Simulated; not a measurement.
# AgSb2F12, r2SCAN: a self-consistent calculation at fixed positions

Program: an electronic-structure code (development build), plane waves with its own PAW datasets. The cell is a known structure type with other elements put in, at an estimated volume, with no exact symmetry. It was generated, and needn't be a real material.

## Input

Lengths are in Å, energies in eV and positions fractional. Keys for the starting density, mixing and convergence are left out.

```yaml
crystal:
  lattice:
    - [5.15361253, 0.02509055, 0.04128086]
    - [2.2784108, 4.97385871, -0.02432265]
    - [0.22612556, 2.23160184, 8.49942369]
  atoms:
    - { symbol: Ag, position: [0.490528, 0.502159, 0.501328] }
    - { symbol: Sb, position: [0.735901, 0.006318, 0.229907] }
    - { symbol: Sb, position: [0.276006, 0.974913, 0.769067] }
    - { symbol: F, position: [0.348916, 0.224605, 0.229169] }
    - { symbol: F, position: [0.664327, 0.758596, 0.774479] }
    - { symbol: F, position: [0.772164, 0.219901, 0.368486] }
    - { symbol: F, position: [0.225903, 0.766119, 0.631415] }
    - { symbol: F, position: [0.695881, 0.772593, 0.131036] }
    - { symbol: F, position: [0.310137, 0.230163, 0.870387] }
    - { symbol: F, position: [0.79484, 0.23945, 0.05863] }
    - { symbol: F, position: [0.2008, 0.76762, 0.940818] }
    - { symbol: F, position: [0.69324, 0.761874, 0.436723] }
    - { symbol: F, position: [0.312933, 0.218041, 0.574211] }
    - { symbol: F, position: [0.12283, 0.777361, 0.297902] }
    - { symbol: F, position: [0.874803, 0.192286, 0.719432] }
kpoints:
  mp_grid: { grid: [4, 4, 2], shift: [0.0, 0.5, 0.0] }
magnetization:
  spin_polarized: false
scf:
  occupations: { method: fermi_dirac }
  lower_state_search: "off"
hamiltonian:
  pseudopotentials: { kind: paw }
  xc: r2scan
basis:
  ecutwfc: 500
```

## Result

- Free energy: -30317.3728 eV per cell, -2021.1582 eV per atom (its zero depends on the PAW datasets)
- Energy extrapolated to zero smearing: -30317.3096 eV per cell
- Valence electrons: 133
- k-points at the start of the run: 16
- Spin: not polarised

Electrons near each atom are the smooth valence density's integral over a sphere (radii in Å: Ag 1.40, Sb 1.40, F 0.96). The spheres may overlap, only waves up to 11 Å⁻¹ are summed, and the values aren't ionic charges.

| Atom | Electrons |
|---|---|
| Ag 1 | 17.91 |
| Sb 2 | 14.52 |
| Sb 3 | 14.41 |
| F 4 | 6.78 |
| F 5 | 6.77 |
| F 6 | 6.76 |
| F 7 | 6.78 |
| F 8 | 6.81 |
| F 9 | 6.75 |
| F 10 | 6.77 |
| F 11 | 6.80 |
| F 12 | 6.74 |
| F 13 | 6.77 |
| F 14 | 6.79 |
| F 15 | 6.76 |

Long-wave Fourier components of the smooth valence density, as the integral over the cell of the density times exp(-iG·r), in electrons:

| h k l | d, Å | Re | Im |
|---|---|---|---|
| 0 0 1 | 8.516 | -15.2 | 0.74 |
| 0 1 0 | 4.811 | 18.0 | 2.01 |
| 0 1 1 | 4.714 | 14.8 | -0.81 |
| 1 0 0 | 4.662 | -19.7 | -0.21 |
| 1 1 0 | 4.415 | 14.6 | 2.00 |
| 0 0 2 | 4.258 | -13.2 | 0.61 |
| 1 0 -1 | 4.223 | -14.0 | 2.02 |
| 1 1 1 | 4.194 | 14.9 | 0.05 |
| 1 0 1 | 3.968 | 42.3 | 0.70 |
| 0 1 -1 | 3.808 | 17.6 | -1.29 |
| 1 1 -1 | 3.692 | -39.5 | -2.05 |
| 0 1 2 | 3.667 | -38.1 | -0.34 |
| 1 1 2 | 3.334 | 16.9 | 0.57 |
| 1 0 -2 | 3.267 | -16.4 | -1.98 |

This state isn't known to be the ground state.
